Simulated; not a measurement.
# Cm2O2, r2SCAN with spin-orbit coupling: a self-consistent calculation at fixed positions

Program: an electronic-structure code (development build), plane waves with its own PAW datasets. The cell is strained, with displaced atoms. It was generated, and needn't be a real material.

## Input

Lengths are in Å, energies in eV and positions fractional. Keys for the starting density, mixing and convergence are left out.

```yaml
crystal:
  lattice:
    - [-2.516823, 0.094027, 2.646882]
    - [2.483815, 0.018629, 2.613875]
    - [-0.075398, 4.987901, 0.112657]
  atoms:
    - { symbol: Cm, position: [0.99978, 0.002738, 0.002551], spin: 7, spin_axis: [-0.01511, 0.99963, 0.02258] }
    - { symbol: Cm, position: [0.493543, 0.495872, 0.50026], spin: -7, spin_axis: [-0.01511, 0.99963, 0.02258] }
    - { symbol: O, position: [0.983536, 0.004242, 0.499919] }
    - { symbol: O, position: [0.488177, 0.499806, 0.984139] }
kpoints:
  mp_grid: { grid: [5, 5, 4], shift: [0.0, 0.0, 0.0] }
magnetization:
  noncollinear: true
  spin_orbit: true
scf:
  occupations: { method: fermi_dirac }
hamiltonian:
  pseudopotentials: { kind: paw_fr }
  xc: r2scan
basis:
  ecutwfc: 500
```

## Result

- Free energy: -33491.5040 eV per cell, -8372.8760 eV per atom (its zero depends on the PAW datasets)
- Energy extrapolated to zero smearing: -33491.4686 eV per cell
- Valence electrons: 48
- k-points at the start of the run: 100
- Spin: spinor wavefunctions
- Total spin moment of the cell: about (0.0, 0.0, 0.0) μB

Electrons near each atom are the smooth valence density's integral over a sphere (radii in Å: Cm 1.40, O 0.95). The spheres may overlap, only waves up to 11 Å⁻¹ are summed, and the values aren't ionic charges. The spin moments are the program's own, under a smooth weight round each atom that overlaps its neighbours', so an atom can show some of a neighbour's spin and they needn't add up to the total.

| Atom | Electrons | Spin moment (x, y, z), μB |
|---|---|---|
| Cm 1 | 15.42 | -0.09, 6.00, 0.14 |
| Cm 2 | 15.42 | 0.09, -6.00, -0.14 |
| O 3 | 5.66 | 0.00, -0.04, 0.00 |
| O 4 | 5.66 | 0.00, 0.04, 0.00 |

Long-wave Fourier components of the smooth valence density, as the integral over the cell of the density times exp(-iG·r), in electrons:

| h k l | d, Å | Re | Im |
|---|---|---|---|
| 0 0 1 | 4.983 | -0.03 | 0.32 |
| 1 0 0 | 3.644 | 0.00 | -0.30 |
| 0 1 0 | 3.601 | 0.00 | -0.63 |
| 1 0 1 | 3.017 | 10.4 | -1.01 |
| 0 1 1 | 2.930 | 9.88 | -0.41 |
| 0 1 -1 | 2.907 | 9.76 | 0.80 |
| 1 0 -1 | 2.871 | 9.56 | 0.21 |
| 1 1 0 | 2.628 | 24.7 | 1.04 |
| 1 -1 0 | 2.499 | 23.3 | 1.05 |
| 0 0 2 | 2.491 | 23.1 | 0.51 |
| 1 1 1 | 2.368 | -0.04 | -0.32 |
| 1 1 -1 | 2.284 | 0.02 | -0.84 |
| 1 -1 1 | 2.261 | -0.02 | 0.09 |
| 1 -1 -1 | 2.208 | 0.03 | -0.44 |

A later search on this cell and these settings reached a lower state, so the state above isn't the ground state. An open f shell has many self-consistent states, and a run often ends in a higher one.
